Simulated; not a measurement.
# Pd2Si2Th, RPBE: a self-consistent calculation at fixed positions

Program: an electronic-structure code (development build), plane waves with its own PAW datasets. The cell matches entry 1539346 of the Crystallography Open Database, at 0.995 times its volume per atom.

## Input

Lengths are in Å, energies in eV and positions fractional. Keys for the starting density, mixing and convergence are left out.

```yaml
crystal:
  lattice:
    - [0.0, 4.179266, 0.0]
    - [4.179266, 0.0, 0.0]
    - [2.089633, 2.089633, -4.950838]
  atoms:
    - { symbol: Pd, position: [0.75, 0.25, 0.5] }
    - { symbol: Pd, position: [0.25, 0.75, 0.5] }
    - { symbol: Si, position: [0.375, 0.375, 0.25] }
    - { symbol: Si, position: [0.625, 0.625, 0.75] }
    - { symbol: Th, position: [0.0, 0.0, 0.0] }
kpoints:
  mp_grid: { grid: [5, 5, 4], shift: [0.5, 0.5, 0.5] }
magnetization:
  spin_polarized: false
scf:
  occupations: { method: gaussian, width: 0.0148 }
  lower_state_search: "off"
hamiltonian:
  pseudopotentials: { kind: paw }
  xc: rpbe
basis:
  ecutwfc: 420
```

## Result

- Free energy: -28495.1197 eV per cell, -5699.0239 eV per atom (its zero depends on the PAW datasets)
- Energy extrapolated to zero smearing: -28495.1194 eV per cell
- Valence electrons: 56
- k-points at the start of the run: 30
- Spin: not polarised

Electrons near each atom are the smooth valence density's integral over a sphere (radii in Å: Pd 1.40, Si 1.40, Th 1.40). The spheres may overlap, only waves up to 11 Å⁻¹ are summed, and the values aren't ionic charges.

| Atom | Electrons |
|---|---|
| Pd 1 | 17.67 |
| Pd 2 | 17.67 |
| Si 3 | 3.77 |
| Si 4 | 3.77 |
| Th 5 | 8.52 |

Long-wave Fourier components of the smooth valence density, as its integral over the cell times exp(-iG·r), in electrons:

| h k l | d, Å | Re | Im |
|---|---|---|---|
| 0 0 1 | 4.951 | -22.7 | 0.00 |
| 0 1 0 | 3.850 | 3.12 | 0.00 |
| 0 1 1 | 3.850 | 3.11 | 0.00 |
| 1 0 0 | 3.850 | 3.12 | 0.00 |
| 1 0 1 | 3.850 | 3.11 | 0.00 |
| 1 1 1 | 2.955 | -17.4 | 0.00 |
| 1 -1 0 | 2.955 | -17.4 | 0.00 |
| 0 1 2 | 2.590 | 3.52 | 0.00 |
| 0 1 -1 | 2.590 | 3.52 | 0.00 |
| 1 0 2 | 2.590 | 3.52 | 0.00 |
| 1 0 -1 | 2.590 | 3.52 | 0.00 |
| 1 1 0 | 2.538 | 22.5 | 0.00 |
| 1 1 2 | 2.538 | 22.5 | 0.00 |
| 1 -1 1 | 2.538 | 22.5 | 0.00 |

This state isn't known to be the ground state.
